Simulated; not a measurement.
# Cu2Ir4S8, a composed functional: a self-consistent calculation at fixed positions

Program: an electronic-structure code (development build), plane waves with its own PAW datasets. The cell is strained, with displaced atoms. It was generated, and needn't be a real material.

## Input

Lengths are in Å, energies in eV and positions fractional. Keys for the starting density, mixing and convergence are left out.

```yaml
crystal:
  lattice:
    - [0.091216, 4.928871, 4.870862]
    - [5.071975, -0.080558, 5.042635]
    - [5.061759, 5.090429, -0.070342]
  atoms:
    - { symbol: Cu, position: [0.00886, 0.007701, 0.989948] }
    - { symbol: Cu, position: [0.252095, 0.234608, 0.264199] }
    - { symbol: Ir, position: [0.615903, 0.64668, 0.600144] }
    - { symbol: Ir, position: [0.096278, 0.641274, 0.628181] }
    - { symbol: Ir, position: [0.644014, 0.610367, 0.11765] }
    - { symbol: Ir, position: [0.634031, 0.113743, 0.620701] }
    - { symbol: S, position: [0.376785, 0.388586, 0.380308] }
    - { symbol: S, position: [0.389837, 0.864878, 0.875604] }
    - { symbol: S, position: [0.370936, 0.419306, 0.861094] }
    - { symbol: S, position: [0.87459, 0.408119, 0.8608] }
    - { symbol: S, position: [0.828744, 0.416393, 0.393811] }
    - { symbol: S, position: [0.865869, 0.870663, 0.849293] }
    - { symbol: S, position: [0.382549, 0.851957, 0.375786] }
    - { symbol: S, position: [0.867887, 0.879634, 0.395159] }
kpoints:
  mp_grid: { grid: [3, 3, 3], shift: [0.5, 0.0, 0.5] }
magnetization:
  spin_polarized: false
scf:
  occupations: { method: fermi_dirac }
  lower_state_search: "off"
hamiltonian:
  pseudopotentials: { kind: paw }
  xc: { exchange: r2scan, correlation: pbe }
basis:
  ecutwfc: 500
```

## Result

- Free energy: -68300.7104 eV per cell, -4878.6222 eV per atom (its zero depends on the PAW datasets)
- Energy extrapolated to zero smearing: -68300.5841 eV per cell
- Valence electrons: 154
- k-points at the start of the run: 14
- Spin: not polarised

Electrons near each atom are the smooth valence density's integral over a sphere (radii in Å: Cu 1.40, Ir 1.40, S 1.32). The spheres may overlap, only waves up to 11 Å⁻¹ are summed, and the values aren't ionic charges.

| Atom | Electrons |
|---|---|
| Cu 1 | 18.66 |
| Cu 2 | 18.61 |
| Ir 3 | 16.23 |
| Ir 4 | 16.21 |
| Ir 5 | 16.07 |
| Ir 6 | 15.98 |
| S 7 | 5.44 |
| S 8 | 5.52 |
| S 9 | 5.38 |
| S 10 | 5.60 |
| S 11 | 5.65 |
| S 12 | 5.65 |
| S 13 | 5.54 |
| S 14 | 5.61 |

Long-wave Fourier components of the smooth valence density, as its integral over the cell times exp(-iG·r), in electrons:

| h k l | d, Å | Re | Im |
|---|---|---|---|
| 0 1 0 | 5.898 | -2.27 | 8.15 |
| 0 0 1 | 5.881 | -7.85 | 5.04 |
| 1 1 1 | 5.772 | -4.02 | -5.85 |
| 1 0 0 | 5.634 | -2.14 | 6.58 |
| 1 0 1 | 5.045 | 0.95 | 1.94 |
| 0 1 1 | 5.020 | -5.04 | -0.14 |
| 1 1 0 | 4.987 | -2.15 | -3.22 |
| 0 1 -1 | 3.636 | 30.8 | -3.74 |
| 1 1 2 | 3.589 | 31.7 | -3.70 |
| 1 2 1 | 3.575 | 30.9 | -2.67 |
| 1 -1 0 | 3.529 | 31.5 | -3.48 |
| 1 0 -1 | 3.502 | 31.4 | -5.20 |
| 2 1 1 | 3.464 | 31.3 | -8.95 |
| 1 0 2 | 3.087 | 29.5 | 29.9 |

This state isn't known to be the ground state.
